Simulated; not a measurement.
# Ga4Se4, revPBE: a self-consistent calculation at fixed positions

Program: an electronic-structure code (development build), plane waves with its own PAW datasets. The cell is a known structure type with other elements put in, at an estimated volume. It was generated, and needn't be a real material.

## Input

Lengths are in Å, energies in eV and positions fractional. Keys for the starting density, mixing and convergence are left out.

```yaml
crystal:
  lattice:
    - [4.420634, 0.0, 0.0]
    - [0.0, 3.855438, 0.0]
    - [0.0, 0.0, 10.890099]
  atoms:
    - { symbol: Ga, position: [0.106, 0.25, 0.879] }
    - { symbol: Ga, position: [0.394, 0.25, 0.379] }
    - { symbol: Ga, position: [0.606, 0.75, 0.621] }
    - { symbol: Ga, position: [0.894, 0.75, 0.121] }
    - { symbol: Se, position: [0.503, 0.25, 0.148] }
    - { symbol: Se, position: [0.997, 0.25, 0.648] }
    - { symbol: Se, position: [0.003, 0.75, 0.352] }
    - { symbol: Se, position: [0.497, 0.75, 0.852] }
kpoints:
  mp_grid: { grid: [4, 5, 2], shift: [0.5, 0.0, 0.0] }
magnetization:
  spin_polarized: false
scf:
  occupations: { method: gaussian, width: 0.0155 }
  lower_state_search: "off"
hamiltonian:
  pseudopotentials: { kind: paw }
  xc: revpbe
basis:
  ecutwfc: 420
```

## Result

- Free energy: -37042.9622 eV per cell, -4630.3703 eV per atom (its zero depends on the PAW datasets)
- Energy extrapolated to zero smearing: -37042.9618 eV per cell
- Valence electrons: 116
- k-points at the start of the run: 12
- Spin: not polarised

Electrons near each atom are the smooth valence density's integral over a sphere (radii in Å: Ga 1.40, Se 1.40). The spheres may overlap, only waves up to 11 Å⁻¹ are summed, and the values aren't ionic charges.

| Atom | Electrons |
|---|---|
| Ga 1 | 11.74 |
| Ga 2 | 11.74 |
| Ga 3 | 11.74 |
| Ga 4 | 11.74 |
| Se 5 | 14.99 |
| Se 6 | 14.99 |
| Se 7 | 14.99 |
| Se 8 | 14.99 |

Long-wave Fourier components of the smooth valence density, as its integral over the cell times exp(-iG·r), in electrons:

| h k l | d, Å | Re | Im |
|---|---|---|---|
| 0 0 2 | 5.445 | -13.7 | 0.00 |
| 1 0 1 | 4.096 | -6.94 | 0.00 |
| 1 0 -1 | 4.096 | -6.94 | 0.00 |
| 1 0 2 | 3.432 | 24.7 | 0.00 |
| 1 0 -2 | 3.432 | -24.7 | 0.00 |
| 0 1 2 | 3.147 | -6.04 | 0.00 |
| 0 1 -2 | 3.147 | 6.04 | 0.00 |
| 1 1 0 | 2.906 | -21.0 | 0.00 |
| 1 -1 0 | 2.906 | 21.0 | 0.00 |
| 1 1 1 | 2.807 | 52.2 | 0.00 |
| 1 1 -1 | 2.807 | -52.2 | 0.00 |
| 1 -1 1 | 2.807 | -52.2 | 0.00 |
| 1 -1 -1 | 2.807 | 52.2 | 0.00 |
| 1 0 3 | 2.805 | 21.3 | 0.00 |

This state isn't known to be the ground state.
